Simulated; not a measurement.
# Ru3B2Ce, a composed functional: a self-consistent calculation at fixed positions

Program: an electronic-structure code (development build), plane waves with its own PAW datasets. The cell matches entry 1510974 of the Crystallography Open Database, at 1.005 times its volume per atom.

## Input

Lengths are in Å, energies in eV and positions fractional. Keys for the starting density, mixing and convergence are left out.

```yaml
crystal:
  lattice:
    - [5.53548448, 0.0, 0.0]
    - [-2.76774224, 4.79386777, 0.0]
    - [0.0, 0.0, 2.99559148]
  atoms:
    - { symbol: Ru, position: [0.5, 0.0, 0.5], spin: 2.0 }
    - { symbol: Ru, position: [0.5, 0.5, 0.5], spin: 2.0 }
    - { symbol: Ru, position: [0.0, 0.5, 0.5], spin: 2.0 }
    - { symbol: B, position: [0.3333, 0.6667, 0.0] }
    - { symbol: B, position: [0.6666, 0.3333, 0.0] }
    - { symbol: Ce, position: [0.0, 0.0, 0.0], spin: 1.0 }
kpoints:
  mp_grid: { grid: [4, 4, 6], shift: [0, 0, 0] }
magnetization:
  spin_polarized: true
scf:
  occupations: { method: fermi_dirac }
hamiltonian:
  pseudopotentials: { kind: paw }
  xc:
    exchange: pbe
    correlation: pbe
    exx: { coeff: 0.287, omega: 0.309 }
basis:
  ecutwfc: 420
```

## Result

- Free energy: -24536.8780 eV per cell, -4089.4797 eV per atom (its zero depends on the PAW datasets)
- Energy extrapolated to zero smearing: -24536.8202 eV per cell
- Valence electrons: 66
- k-points at the start of the run: 28
- Spin: collinear
- Total spin moment of the cell: about 0.7 μB

Electrons near each atom are the smooth valence density's integral over a sphere (radii in Å: Ru 1.40, B 1.15, Ce 1.40). The spheres may overlap, only waves up to 11 Å⁻¹ are summed, and the values aren't ionic charges. The spin moments are the program's own, from other spheres that don't overlap.

| Atom | Electrons | Spin moment, μB |
|---|---|---|
| Ru 1 | 15.57 | -0.09 |
| Ru 2 | 15.57 | -0.09 |
| Ru 3 | 15.57 | -0.09 |
| B 4 | 3.15 | 0.01 |
| B 5 | 3.15 | 0.01 |
| Ce 6 | 9.46 | 0.94 |

Long-wave Fourier components of the smooth valence density, as its integral over the cell times exp(-iG·r), in electrons:

| h k l | d, Å | Re | Im |
|---|---|---|---|
| 1 0 0 | 4.794 | -7.23 | 0.00 |
| 1 -1 0 | 4.794 | -7.23 | 0.00 |
| 0 1 0 | 4.794 | -7.22 | 0.00 |
| 0 0 1 | 2.996 | -21.6 | 0.00 |
| 2 -1 0 | 2.768 | -2.85 | 0.00 |
| 1 1 0 | 2.768 | -2.85 | 0.00 |
| 1 -2 0 | 2.768 | -2.85 | 0.00 |
| 1 0 1 | 2.540 | 10.3 | 0.00 |
| 1 0 -1 | 2.540 | 10.3 | 0.00 |
| 1 -1 1 | 2.540 | 10.3 | 0.00 |
| 1 -1 -1 | 2.540 | 10.3 | 0.00 |
| 0 1 1 | 2.540 | 10.3 | 0.00 |
| 0 1 -1 | 2.540 | 10.3 | 0.00 |
| 2 0 0 | 2.397 | 24.5 | 0.00 |

This state isn't known to be the ground state. An open f shell has many self-consistent states, and a run often ends in a higher one.
